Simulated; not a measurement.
# Si3C2Ag2, r2SCAN with spin-orbit coupling: a self-consistent calculation at fixed positions

Program: an electronic-structure code (development build), plane waves with its own PAW datasets. The cell is a known structure type with other elements put in, then strained and with its atoms displaced. It was generated, and needn't be a real material.

## Input

Lengths are in Å, energies in eV and positions fractional. Keys for the starting density, mixing and convergence are left out.

```yaml
crystal:
  lattice:
    - [3.556225, 0.01786, 0.015557]
    - [1.742013, -7.042728, 0.024693]
    - [-0.016589, 0.008924, -3.728066]
  atoms:
    - { symbol: Si, position: [0.053485, 0.993138, 0.016946] }
    - { symbol: C, position: [0.188142, 0.778172, 0.029524] }
    - { symbol: C, position: [0.886736, 0.198263, 0.011054] }
    - { symbol: Si, position: [0.219775, 0.527835, 0.939919] }
    - { symbol: Si, position: [0.809102, 0.442836, 0.979647] }
    - { symbol: Ag, position: [0.361945, 0.283722, 0.52718] }
    - { symbol: Ag, position: [0.592407, 0.756116, 0.484588] }
kpoints:
  mp_grid: { grid: [5, 3, 5], shift: [0.0, 0.0, 0.5] }
magnetization:
  noncollinear: true
  spin_orbit: true
scf:
  occupations: { method: fermi_dirac, width: 0.0207 }
hamiltonian:
  pseudopotentials: { kind: paw_fr }
  xc: r2scan
basis:
  ecutwfc: 500
```

## Result

- Free energy: -17598.0494 eV per cell, -2514.0071 eV per atom (its zero depends on the PAW datasets)
- Energy extrapolated to zero smearing: -17598.0478 eV per cell
- Valence electrons: 58
- k-points at the start of the run: 38
- Spin: spinor wavefunctions, with every site's spin moment under 0.01 μB

Electrons near each atom are the smooth valence density's integral over a sphere (radii in Å: Si 1.40, C 1.06, Ag 1.40). The spheres may overlap, only waves up to 11 Å⁻¹ are summed, and the values aren't ionic charges.

| Atom | Electrons |
|---|---|
| Si 1 | 5.36 |
| C 2 | 4.26 |
| C 3 | 4.36 |
| Si 4 | 4.98 |
| Si 5 | 5.00 |
| Ag 6 | 18.20 |
| Ag 7 | 18.11 |

Long-wave Fourier components of the smooth valence density, as its integral over the cell times exp(-iG·r), in electrons:

| h k l | d, Å | Re | Im |
|---|---|---|---|
| 0 1 0 | 7.051 | -4.19 | 0.08 |
| 0 0 1 | 3.728 | -17.4 | 1.02 |
| 0 2 0 | 3.526 | -27.4 | 6.76 |
| 1 0 0 | 3.456 | -15.0 | -4.28 |
| 1 1 0 | 3.440 | -9.93 | -1.56 |
| 0 1 -1 | 3.302 | -1.53 | 0.89 |
| 0 1 1 | 3.289 | 6.19 | -2.13 |
| 1 -1 0 | 2.850 | 14.0 | 5.56 |
| 1 2 0 | 2.822 | 20.5 | -2.49 |
| 0 2 -1 | 2.568 | 19.9 | -5.75 |
| 0 2 1 | 2.555 | 18.5 | -5.58 |
| 1 0 -1 | 2.544 | 17.6 | 2.17 |
| 1 1 -1 | 2.540 | 19.7 | 0.60 |
| 1 0 1 | 2.525 | 21.3 | 1.01 |

This state isn't known to be the ground state.
